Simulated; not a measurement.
# Co2EuSi2, r2SCAN: a self-consistent calculation at fixed positions

Program: an electronic-structure code (development build), plane waves with its own PAW datasets. The cell is a known structure type with other elements put in, at an estimated volume. It was generated, and needn't be a real material.

## Input

Lengths are in Å, energies in eV and positions fractional. Keys for the starting density, mixing and convergence are left out.

```yaml
crystal:
  lattice:
    - [0.0, 4.192671, 0.0]
    - [4.192671, 0.0, 0.0]
    - [2.096336, 2.096336, -4.799509]
  atoms:
    - { symbol: Co, position: [0.75, 0.25, 0.5], spin: 3.0 }
    - { symbol: Co, position: [0.25, 0.75, 0.5], spin: -3.0 }
    - { symbol: Eu, position: [0.0, 0.0, 0.0], spin: 7.0 }
    - { symbol: Si, position: [0.375, 0.375, 0.25] }
    - { symbol: Si, position: [0.625, 0.625, 0.75] }
kpoints:
  mp_grid: { grid: [5, 5, 4], shift: [0.5, 0.5, 0.0] }
magnetization:
  spin_polarized: true
scf:
  occupations: { method: fermi_dirac }
hamiltonian:
  pseudopotentials: { kind: paw }
  xc: r2scan
basis:
  ecutwfc: 500
```

## Result

- Free energy: -20323.7558 eV per cell, -4064.7512 eV per atom (its zero depends on the PAW datasets)
- Energy extrapolated to zero smearing: -20323.6808 eV per cell
- Valence electrons: 59
- k-points at the start of the run: 33
- Spin: collinear
- Total spin moment of the cell: about 6.8 μB

Electrons near each atom are the smooth valence density's integral over a sphere (radii in Å: Co 1.39, Eu 1.40, Si 1.40). The spheres may overlap, only waves up to 11 Å⁻¹ are summed, and the values aren't ionic charges. The spin moments are the program's own, from other spheres that don't overlap.

| Atom | Electrons | Spin moment, μB |
|---|---|---|
| Co 1 | 16.74 | 1.25 |
| Co 2 | 16.73 | -1.36 |
| Eu 3 | 14.80 | 6.65 |
| Si 4 | 3.63 | -0.01 |
| Si 5 | 3.63 | -0.01 |

Long-wave Fourier components of the smooth valence density, as its integral over the cell times exp(-iG·r), in electrons:

| h k l | d, Å | Re | Im |
|---|---|---|---|
| 0 0 1 | 4.800 | -16.8 | 0.00 |
| 0 1 0 | 3.842 | 9.05 | -0.01 |
| 1 0 0 | 3.842 | 9.05 | 0.01 |
| 0 1 1 | 3.842 | 9.06 | 0.01 |
| 1 0 1 | 3.842 | 9.06 | -0.01 |
| 1 1 1 | 2.965 | -13.4 | 0.00 |
| 1 -1 0 | 2.965 | -13.4 | 0.00 |
| 0 1 -1 | 2.544 | 9.03 | 0.00 |
| 1 0 -1 | 2.544 | 9.03 | 0.00 |
| 0 1 2 | 2.544 | 9.03 | 0.00 |
| 1 0 2 | 2.544 | 9.03 | 0.00 |
| 1 -1 1 | 2.522 | 30.9 | 0.00 |
| 1 -1 -1 | 2.522 | 30.9 | 0.00 |
| 1 1 0 | 2.522 | 30.9 | 0.00 |

This state isn't known to be the ground state.
